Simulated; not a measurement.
# Si2Hg2La, a composed functional: a self-consistent calculation at fixed positions

Program: an electronic-structure code (development build), plane waves with its own PAW datasets. The cell is a known structure type with other elements put in, then strained and with its atoms displaced. It was generated, and needn't be a real material.

## Input

Lengths are in Å, energies in eV and positions fractional. Keys for the starting density, mixing and convergence are left out.

```yaml
crystal:
  lattice:
    - [0.008869, 4.423245, 0.015659]
    - [4.451112, 0.008869, -0.001577]
    - [2.231798, 2.198108, -5.116014]
  atoms:
    - { symbol: Si, position: [0.377569, 0.393486, 0.241136] }
    - { symbol: Si, position: [0.649291, 0.647452, 0.745797] }
    - { symbol: Hg, position: [0.764281, 0.247449, 0.480992] }
    - { symbol: Hg, position: [0.243273, 0.731426, 0.511259] }
    - { symbol: La, position: [0.980848, 0.97328, 0.008886] }
kpoints:
  mp_grid: { grid: [3, 3, 2], shift: [0, 0, 0] }
magnetization:
  spin_polarized: false
scf:
  occupations: { method: fermi_dirac }
hamiltonian:
  pseudopotentials: { kind: paw }
  xc:
    exchange: pbe
    correlation: pbe
    exx: { coeff: 0.332, omega: 0.187 }
basis:
  ecutwfc: 420
```

## Result

The hybrid ran on the mesh above. Its free energy and density were then corrected to a 5×5×4 mesh, by adding the change that a PBE run showed between the two meshes.

- Free energy: -35164.8697 eV per cell, -7032.9739 eV per atom (its zero depends on the PAW datasets)
- Valence electrons: 59
- k-points at the start of the run: 10
- Spin: not polarised

Electrons near each atom are the smooth valence density's integral over a sphere (radii in Å: Si 1.40, Hg 1.40, La 1.40). The spheres may overlap, only waves up to 11 Å⁻¹ are summed, and the values aren't ionic charges.

| Atom | Electrons |
|---|---|
| Si 1 | 3.51 |
| Si 2 | 3.54 |
| Hg 3 | 18.96 |
| Hg 4 | 18.96 |
| La 5 | 8.14 |

Long-wave Fourier components of the smooth valence density, as its integral over the cell times exp(-iG·r), in electrons:

| h k l | d, Å | Re | Im |
|---|---|---|---|
| 0 0 1 | 5.123 | -25.9 | -1.23 |
| 0 1 1 | 4.084 | 1.65 | 0.82 |
| 0 1 0 | 4.081 | 1.56 | 1.29 |
| 1 0 0 | 4.071 | 5.30 | 0.92 |
| 1 0 1 | 4.051 | 3.74 | 0.53 |
| 1 1 1 | 3.144 | -19.5 | -1.17 |
| 1 -1 0 | 3.131 | -19.3 | 2.24 |
| 1 0 -1 | 2.712 | 0.64 | 0.61 |
| 0 1 2 | 2.711 | 7.41 | 0.51 |
| 0 1 -1 | 2.709 | 7.49 | 0.69 |
| 1 0 2 | 2.694 | 1.28 | -0.04 |
| 1 1 0 | 2.685 | 25.3 | 1.89 |
| 1 -1 -1 | 2.678 | 25.3 | -2.53 |
| 1 1 2 | 2.674 | 25.6 | 2.57 |

This state isn't known to be the ground state.
